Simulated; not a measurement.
# Eu2Nb2O6, r2SCAN: a self-consistent calculation at fixed positions

Program: an electronic-structure code (development build), plane waves with its own PAW datasets. The cell matches entry 1561462 of the Crystallography Open Database, at 1.036 times its volume per atom.

## Input

Lengths are in Å, energies in eV and positions fractional. Keys for the starting density, mixing and convergence are left out.

```yaml
crystal:
  lattice:
    - [0.0, 5.753717, 0.0]
    - [5.753717, 0.0, 0.0]
    - [2.876858, 2.876858, -4.072999]
  atoms:
    - { symbol: Eu, position: [0.75, 0.25, 0.5] }
    - { symbol: Eu, position: [0.25, 0.75, 0.5] }
    - { symbol: Nb, position: [0.0, 0.0, 0.0] }
    - { symbol: Nb, position: [0.5, 0.5, 0.0] }
    - { symbol: O, position: [0.735, 0.235, 0.0] }
    - { symbol: O, position: [0.235, 0.265, 0.0] }
    - { symbol: O, position: [0.265, 0.765, 0.0] }
    - { symbol: O, position: [0.765, 0.735, 0.0] }
    - { symbol: O, position: [0.25, 0.25, 0.5] }
    - { symbol: O, position: [0.75, 0.75, 0.5] }
kpoints:
  mp_grid: { grid: [4, 4, 5], shift: [0.0, 0.0, 0.5] }
magnetization:
  spin_polarized: false
scf:
  occupations: { method: fermi_dirac }
  lower_state_search: standard
hamiltonian:
  pseudopotentials: { kind: paw }
  xc: r2scan
basis:
  ecutwfc: 500
```

## Result

- Free energy: -30098.6839 eV per cell, -3009.8684 eV per atom (its zero depends on the PAW datasets)
- Energy extrapolated to zero smearing: -30098.5360 eV per cell
- Valence electrons: 96
- k-points at the start of the run: 27
- Spin: not polarised

Electrons near each atom are the smooth valence density's integral over a sphere (radii in Å: Eu 1.40, Nb 1.40, O 0.95). The spheres may overlap, only waves up to 11 Å⁻¹ are summed, and the values aren't ionic charges.

| Atom | Electrons |
|---|---|
| Eu 1 | 14.69 |
| Eu 2 | 14.69 |
| Nb 3 | 11.90 |
| Nb 4 | 11.90 |
| O 5 | 5.76 |
| O 6 | 5.76 |
| O 7 | 5.76 |
| O 8 | 5.76 |
| O 9 | 5.76 |
| O 10 | 5.76 |

Long-wave Fourier components of the smooth valence density, as the integral over the cell of the density times exp(-iG·r), in electrons:

| h k l | d, Å | Re | Im |
|---|---|---|---|
| 0 0 1 | 4.073 | 3.85 | 0.00 |
| 1 1 1 | 4.069 | 3.65 | 0.00 |
| 1 -1 0 | 4.069 | 3.65 | 0.00 |
| 1 1 0 | 2.878 | 22.6 | 0.00 |
| 1 1 2 | 2.878 | 22.6 | 0.00 |
| 1 -1 1 | 2.878 | 22.6 | 0.00 |
| 1 -1 -1 | 2.878 | 22.6 | 0.00 |
| 0 2 1 | 2.877 | 23.0 | 0.00 |
| 2 0 1 | 2.877 | 23.0 | 0.00 |
| 1 2 1 | 2.454 | 2.90 | 0.00 |
| 1 -2 0 | 2.454 | -2.89 | 0.00 |
| 2 1 1 | 2.454 | -2.90 | 0.00 |
| 2 -1 0 | 2.454 | 2.89 | 0.00 |
| 1 2 2 | 2.454 | 2.90 | 0.00 |

This state isn't known to be the ground state. Spin polarisation was switched off, and a magnetic state may lie much lower.
